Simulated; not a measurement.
# F6Rb2K, r2SCAN: a self-consistent calculation at fixed positions

Program: an electronic-structure code (development build), plane waves with its own PAW datasets. The cell is a crystal's, with a point defect. It was generated, and needn't be a real material.

## Input

Lengths are in Å, energies in eV and positions fractional. Keys for the starting density, mixing and convergence are left out.

```yaml
crystal:
  lattice:
    - [-0.020381, 4.442417, 4.426931]
    - [4.41043, -0.010653, 4.417204]
    - [4.39994, 4.422199, -0.000163]
  atoms:
    - { symbol: F, position: [0.775803, 0.206642, 0.233539] }
    - { symbol: F, position: [0.207552, 0.766012, 0.226033] }
    - { symbol: F, position: [0.222741, 0.791762, 0.769928] }
    - { symbol: F, position: [0.77948, 0.223583, 0.779307] }
    - { symbol: F, position: [0.220374, 0.215725, 0.793441] }
    - { symbol: F, position: [0.78598, 0.802183, 0.197736] }
    - { symbol: Rb, position: [0.268112, 0.233503, 0.248446] }
    - { symbol: Rb, position: [0.756846, 0.766121, 0.72707] }
    - { symbol: K, position: [0.497268, 0.501576, 0.508287] }
kpoints:
  mp_grid: { grid: [4, 4, 4], shift: [0.5, 0.5, 0.5] }
magnetization:
  spin_polarized: false
scf:
  occupations: { method: fermi_dirac, width: 0.0149 }
  lower_state_search: "off"
hamiltonian:
  pseudopotentials: { kind: paw }
  xc: r2scan
basis:
  ecutwfc: 500
```

## Result

- Free energy: -12953.5101 eV per cell, -1439.2789 eV per atom (its zero depends on the PAW datasets)
- Energy extrapolated to zero smearing: -12953.4894 eV per cell
- Valence electrons: 69
- k-points at the start of the run: 32
- Spin: not polarised

Electrons near each atom are the smooth valence density's integral over a sphere (radii in Å: F 0.96, Rb 1.40, K 1.40). The spheres may overlap, only waves up to 11 Å⁻¹ are summed, and the values aren't ionic charges.

| Atom | Electrons |
|---|---|
| F 1 | 6.50 |
| F 2 | 6.50 |
| F 3 | 6.51 |
| F 4 | 6.51 |
| F 5 | 6.50 |
| F 6 | 6.48 |
| Rb 7 | 7.44 |
| Rb 8 | 7.44 |
| K 9 | 7.93 |

Long-wave Fourier components of the smooth valence density, as its integral over the cell times exp(-iG·r), in electrons:

| h k l | d, Å | Re | Im |
|---|---|---|---|
| 1 0 0 | 5.129 | 0.29 | -0.03 |
| 0 1 0 | 5.114 | 3.02 | -0.08 |
| 0 0 1 | 5.098 | -0.34 | 0.39 |
| 1 1 1 | 5.098 | 1.45 | 0.37 |
| 1 0 1 | 4.438 | 8.15 | -0.47 |
| 1 1 0 | 4.422 | 8.60 | 2.87 |
| 0 1 1 | 4.415 | 8.12 | -1.43 |
| 1 -1 0 | 3.141 | 4.51 | -0.23 |
| 2 1 1 | 3.136 | 5.03 | -1.07 |
| 0 1 -1 | 3.129 | 4.91 | -0.02 |
| 1 0 -1 | 3.128 | 4.60 | -0.08 |
| 1 2 1 | 3.121 | 5.07 | 1.71 |
| 1 1 2 | 3.119 | 4.30 | -0.34 |
| 2 0 1 | 2.681 | -6.15 | -0.40 |

This state isn't known to be the ground state.
